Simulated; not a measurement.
# F6CdPd, r2SCAN: a self-consistent calculation at fixed positions

Program: an electronic-structure code (development build), plane waves with its own PAW datasets. The cell matches entry 1537401 of the Crystallography Open Database, at 1.022 times its volume per atom.

## Input

Lengths are in Å, energies in eV and positions fractional. Keys for the starting density, mixing and convergence are left out.

```yaml
crystal:
  lattice:
    - [5.117095, 0.0, 0.0]
    - [-2.558548, 4.431535, 0.0]
    - [-2.558548, 1.477178, 4.831696]
  atoms:
    - { symbol: F, position: [0.25, 0.083, 0.751] }
    - { symbol: F, position: [0.917, 0.416, 0.751] }
    - { symbol: F, position: [0.584, 0.75, 0.751] }
    - { symbol: F, position: [0.75, 0.917, 0.249] }
    - { symbol: F, position: [0.083, 0.584, 0.249] }
    - { symbol: F, position: [0.416, 0.25, 0.249] }
    - { symbol: Cd, position: [0.5, 0.5, 0.5] }
    - { symbol: Pd, position: [0.0, 0.0, 0.0] }
kpoints:
  mp_grid: { grid: [4, 4, 4], shift: [0.0, 0.0, 0.5] }
magnetization:
  spin_polarized: false
scf:
  occupations: { method: fermi_dirac, width: 0.1329 }
  lower_state_search: "off"
hamiltonian:
  pseudopotentials: { kind: paw }
  xc: r2scan
basis:
  ecutwfc: 500
```

## Result

- Free energy: -20108.3918 eV per cell, -2513.5490 eV per atom (its zero depends on the PAW datasets)
- Energy extrapolated to zero smearing: -20108.3821 eV per cell
- Valence electrons: 80
- k-points at the start of the run: 12
- Spin: not polarised

Electrons near each atom are the smooth valence density's integral over a sphere (radii in Å: F 0.96, Cd 1.40, Pd 1.40). The spheres may overlap, only waves up to 11 Å⁻¹ are summed, and the values aren't ionic charges.

| Atom | Electrons |
|---|---|
| F 1 | 6.66 |
| F 2 | 6.66 |
| F 3 | 6.66 |
| F 4 | 6.66 |
| F 5 | 6.66 |
| F 6 | 6.66 |
| Cd 7 | 18.95 |
| Pd 8 | 16.95 |

Long-wave Fourier components of the smooth valence density, as its integral over the cell times exp(-iG·r), in electrons:

| h k l | d, Å | Re | Im |
|---|---|---|---|
| 0 0 1 | 4.832 | -1.80 | 0.00 |
| 0 1 0 | 4.238 | -2.05 | 0.00 |
| 1 0 0 | 4.238 | -2.05 | 0.00 |
| 1 -1 -1 | 4.238 | -2.05 | 0.00 |
| 0 1 1 | 3.781 | 28.2 | 0.00 |
| 1 -1 0 | 3.781 | 28.2 | 0.00 |
| 1 0 -1 | 3.781 | 28.2 | 0.00 |
| 0 1 -1 | 2.805 | 23.5 | 0.00 |
| 1 0 1 | 2.805 | 23.5 | 0.00 |
| 1 -1 -2 | 2.805 | 23.5 | 0.00 |
| 1 1 0 | 2.558 | 7.13 | 0.00 |
| 1 -2 -1 | 2.558 | 7.13 | 0.00 |
| 2 -1 -1 | 2.558 | 7.13 | 0.00 |
| 0 1 2 | 2.426 | -2.14 | 0.00 |

This state isn't known to be the ground state.
